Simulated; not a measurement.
# Fe4As4S4, a composed functional: a self-consistent calculation at fixed positions

Program: an electronic-structure code (development build), plane waves with its own PAW datasets. The cell matches entry 1010913 of the Crystallography Open Database, at 0.975 times its volume per atom.

## Input

Lengths are in Å, energies in eV and positions fractional. Keys for the starting density, mixing and convergence are left out.

```yaml
crystal:
  lattice:
    - [-4.71529161, 0.0, 3.18319371]
    - [0.0, -5.60281759, 0.0]
    - [4.71529161, 0.0, 3.18319371]
  atoms:
    - { symbol: Fe, position: [0.275, 0.0, 0.275] }
    - { symbol: Fe, position: [0.725, 0.0, 0.725] }
    - { symbol: Fe, position: [0.725, 0.5, 0.225] }
    - { symbol: Fe, position: [0.275, 0.5, 0.775] }
    - { symbol: As, position: [0.853, 0.872, 0.147] }
    - { symbol: As, position: [0.147, 0.128, 0.853] }
    - { symbol: As, position: [0.147, 0.372, 0.353] }
    - { symbol: As, position: [0.853, 0.628, 0.647] }
    - { symbol: S, position: [0.333, 0.868, 0.667] }
    - { symbol: S, position: [0.667, 0.132, 0.333] }
    - { symbol: S, position: [0.667, 0.368, 0.833] }
    - { symbol: S, position: [0.333, 0.632, 0.167] }
kpoints:
  mp_grid: { grid: [4, 3, 4], shift: [0.0, 0.0, 0.0] }
magnetization:
  spin_polarized: false
scf:
  occupations: { method: fermi_dirac }
  lower_state_search: "off"
hamiltonian:
  pseudopotentials: { kind: paw }
  xc: { exchange: { rpbe: 0.49, b88: 0.51 }, correlation: pbe }
basis:
  ecutwfc: 420
```

## Result

- Free energy: -41030.0223 eV per cell, -3419.1685 eV per atom (its zero depends on the PAW datasets)
- Energy extrapolated to zero smearing: -41029.9805 eV per cell
- Valence electrons: 148
- k-points at the start of the run: 20
- Spin: not polarised

Electrons near each atom are the smooth valence density's integral over a sphere (radii in Å: Fe 1.40, As 1.40, S 1.32). The spheres may overlap, only waves up to 11 Å⁻¹ are summed, and the values aren't ionic charges.

| Atom | Electrons |
|---|---|
| Fe 1 | 16.54 |
| Fe 2 | 16.54 |
| Fe 3 | 16.54 |
| Fe 4 | 16.54 |
| As 5 | 14.40 |
| As 6 | 14.40 |
| As 7 | 14.40 |
| As 8 | 14.40 |
| S 9 | 5.64 |
| S 10 | 5.64 |
| S 11 | 5.64 |
| S 12 | 5.64 |

Long-wave Fourier components of the smooth valence density, as its integral over the cell times exp(-iG·r), in electrons:

| h k l | d, Å | Re | Im |
|---|---|---|---|
| 1 0 0 | 5.277 | 13.2 | 0.00 |
| 0 1 1 | 3.841 | 6.44 | 0.00 |
| 0 1 -1 | 3.841 | 6.44 | 0.00 |
| 1 1 0 | 3.841 | -17.4 | 0.00 |
| 1 -1 0 | 3.841 | 17.4 | 0.00 |
| 1 1 -1 | 3.608 | 37.6 | 0.00 |
| 1 -1 -1 | 3.608 | 37.6 | 0.00 |
| 1 0 -2 | 2.819 | -33.5 | 0.00 |
| 0 2 0 | 2.801 | 41.8 | 0.00 |
| 1 1 1 | 2.768 | -9.43 | 0.00 |
| 1 -1 1 | 2.768 | -9.43 | 0.00 |
| 0 0 2 | 2.638 | -54.5 | 0.00 |
| 2 0 0 | 2.638 | -54.5 | 0.00 |
| 1 1 -2 | 2.518 | -9.21 | 0.00 |

This state isn't known to be the ground state.
